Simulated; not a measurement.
# CH4, HSE06: a self-consistent calculation at fixed positions

Program: an electronic-structure code (development build), plane waves with its own PAW datasets. The system is an isolated atom, molecule or cluster in a periodic box.

## Input

Lengths are in Å, energies in eV and positions fractional. Keys for the starting density, mixing and convergence are left out.

```yaml
crystal:
  lattice:
    - [8.970648, 0.0, 0.0]
    - [0.0, 8.735424, 0.0]
    - [0.0, 0.0, 8.787948]
  atoms:
    - { symbol: C, position: [0.491932206, 0.482345018, 0.524905751], spin: 1.0 }
    - { symbol: H, position: [0.512192749, 0.580444, 0.591945391] }
    - { symbol: H, position: [0.59166089, 0.419556, 0.520879798] }
    - { symbol: H, position: [0.40833911, 0.419695928, 0.571112236] }
    - { symbol: H, position: [0.460682323, 0.513201601, 0.408054609] }
kpoints:
  mp_grid: { grid: [1, 1, 1], shift: [0, 0, 0] }
magnetization:
  spin_polarized: true
scf:
  occupations: { method: fermi_dirac, width: 0.0413 }
hamiltonian:
  pseudopotentials: { kind: paw }
  xc: hse06
basis:
  ecutwfc: 420
total_charge: 1
```

## Result

- Free energy: -304.0994 eV per cell, -60.8199 eV per atom (its zero depends on the PAW datasets)
- Valence electrons: 7
- k-points at the start of the run: 1
- Spin: collinear
- Total spin moment of the cell: about 1.0 μB

Electrons near each atom are the smooth valence density's integral over a sphere (radii in Å: C 1.06, H 0.66). The spheres may overlap, only waves up to 11 Å⁻¹ are summed, and the values aren't ionic charges. The spin moments are the program's own, from other spheres that don't overlap.

| Atom | Electrons | Spin moment, μB |
|---|---|---|
| C 1 | 4.54 | 0.10 |
| H 2 | 0.85 | 0.04 |
| H 3 | 0.80 | 0.10 |
| H 4 | 0.92 | 0.03 |
| H 5 | 0.73 | 0.12 |

Long-wave Fourier components of the smooth valence density, as its integral over the cell times exp(-iG·r), in electrons:

| h k l | d, Å | Re | Im |
|---|---|---|---|
| 1 0 0 | 8.971 | -6.41 | -0.33 |
| 0 0 1 | 8.788 | -6.30 | 1.03 |
| 0 1 0 | 8.735 | -6.39 | -0.71 |
| 1 0 1 | 6.278 | 5.82 | -0.67 |
| 1 0 -1 | 6.278 | 5.72 | 1.20 |
| 1 1 0 | 6.258 | 5.79 | 0.89 |
| 1 -1 0 | 6.258 | 5.93 | -0.27 |
| 0 1 1 | 6.195 | 5.81 | -0.21 |
| 0 1 -1 | 6.195 | 5.70 | 1.60 |
| 1 1 1 | 5.098 | -5.29 | -0.08 |
| 1 1 -1 | 5.098 | -5.16 | -1.57 |
| 1 -1 1 | 5.098 | -5.35 | 1.21 |
| 1 -1 -1 | 5.098 | -5.33 | -0.56 |
| 2 0 0 | 4.485 | 4.91 | 0.54 |

This state isn't known to be the ground state.
